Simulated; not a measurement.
# KRu4O8, r2SCAN: a self-consistent calculation at fixed positions

Program: an electronic-structure code (development build), plane waves with its own PAW datasets. The cell is strained, with displaced atoms. It was generated, and needn't be a real material.

## Input

Lengths are in Å, energies in eV and positions fractional. Keys for the starting density, mixing and convergence are left out.

```yaml
crystal:
  lattice:
    - [0.002815, 0.050058, 3.046077]
    - [5.023365, -4.919154, 1.448606]
    - [4.799044, 4.697648, -1.439735]
  atoms:
    - { symbol: K, position: [0.541686, 0.000761, 0.018946] }
    - { symbol: Ru, position: [0.159541, 0.192974, 0.52716] }
    - { symbol: Ru, position: [0.351523, 0.468199, 0.159721] }
    - { symbol: Ru, position: [0.817876, 0.824093, 0.482419] }
    - { symbol: Ru, position: [0.630304, 0.499835, 0.785181] }
    - { symbol: O, position: [0.278707, 0.93238, 0.330922] }
    - { symbol: O, position: [0.191509, 0.664078, 0.950258] }
    - { symbol: O, position: [0.735406, 0.032645, 0.623339] }
    - { symbol: O, position: [0.838572, 0.301011, 0.060701] }
    - { symbol: O, position: [0.134459, 0.39132, 0.695039] }
    - { symbol: O, position: [0.486996, 0.306696, 0.383194] }
    - { symbol: O, position: [0.877952, 0.601222, 0.313674] }
    - { symbol: O, position: [0.499367, 0.711472, 0.594576] }
kpoints:
  mp_grid: { grid: [6, 3, 3], shift: [0.0, 0.0, 0.5] }
magnetization:
  spin_polarized: false
scf:
  occupations: { method: fermi_dirac, width: 0.0216 }
  lower_state_search: "off"
hamiltonian:
  pseudopotentials: { kind: paw }
  xc: r2scan
basis:
  ecutwfc: 500
```

## Result

- Free energy: -29644.4740 eV per cell, -2280.3442 eV per atom (its zero depends on the PAW datasets)
- Energy extrapolated to zero smearing: -29644.4670 eV per cell
- Valence electrons: 121
- k-points at the start of the run: 28
- Spin: not polarised

Electrons near each atom are the smooth valence density's integral over a sphere (radii in Å: K 1.40, Ru 1.40, O 0.95). The spheres may overlap, only waves up to 11 Å⁻¹ are summed, and the values aren't ionic charges.

| Atom | Electrons |
|---|---|
| K 1 | 7.91 |
| Ru 2 | 16.12 |
| Ru 3 | 15.76 |
| Ru 4 | 17.03 |
| Ru 5 | 16.00 |
| O 6 | 5.81 |
| O 7 | 5.67 |
| O 8 | 5.93 |
| O 9 | 5.68 |
| O 10 | 6.03 |
| O 11 | 5.85 |
| O 12 | 5.73 |
| O 13 | 5.97 |

Long-wave Fourier components of the smooth valence density, as its integral over the cell times exp(-iG·r), in electrons:

| h k l | d, Å | Re | Im |
|---|---|---|---|
| 0 1 0 | 7.045 | -15.4 | -2.83 |
| 0 0 1 | 6.732 | -18.7 | -0.19 |
| 0 1 1 | 4.907 | -17.2 | -5.05 |
| 0 1 -1 | 4.828 | -17.9 | 0.61 |
| 0 2 0 | 3.523 | 7.73 | 6.99 |
| 0 0 2 | 3.366 | 11.7 | -7.99 |
| 0 2 1 | 3.142 | 27.2 | 0.00 |
| 0 2 -1 | 3.100 | 13.7 | -2.75 |
| 0 1 2 | 3.057 | 14.8 | 1.93 |
| 0 1 -2 | 3.018 | 34.3 | 0.39 |
| 1 0 0 | 2.932 | -7.82 | 0.30 |
| 1 1 0 | 2.910 | -5.13 | 2.86 |
| 1 0 -1 | 2.906 | 0.27 | -2.84 |
| 1 1 -1 | 2.877 | 4.96 | 1.77 |

This state isn't known to be the ground state.
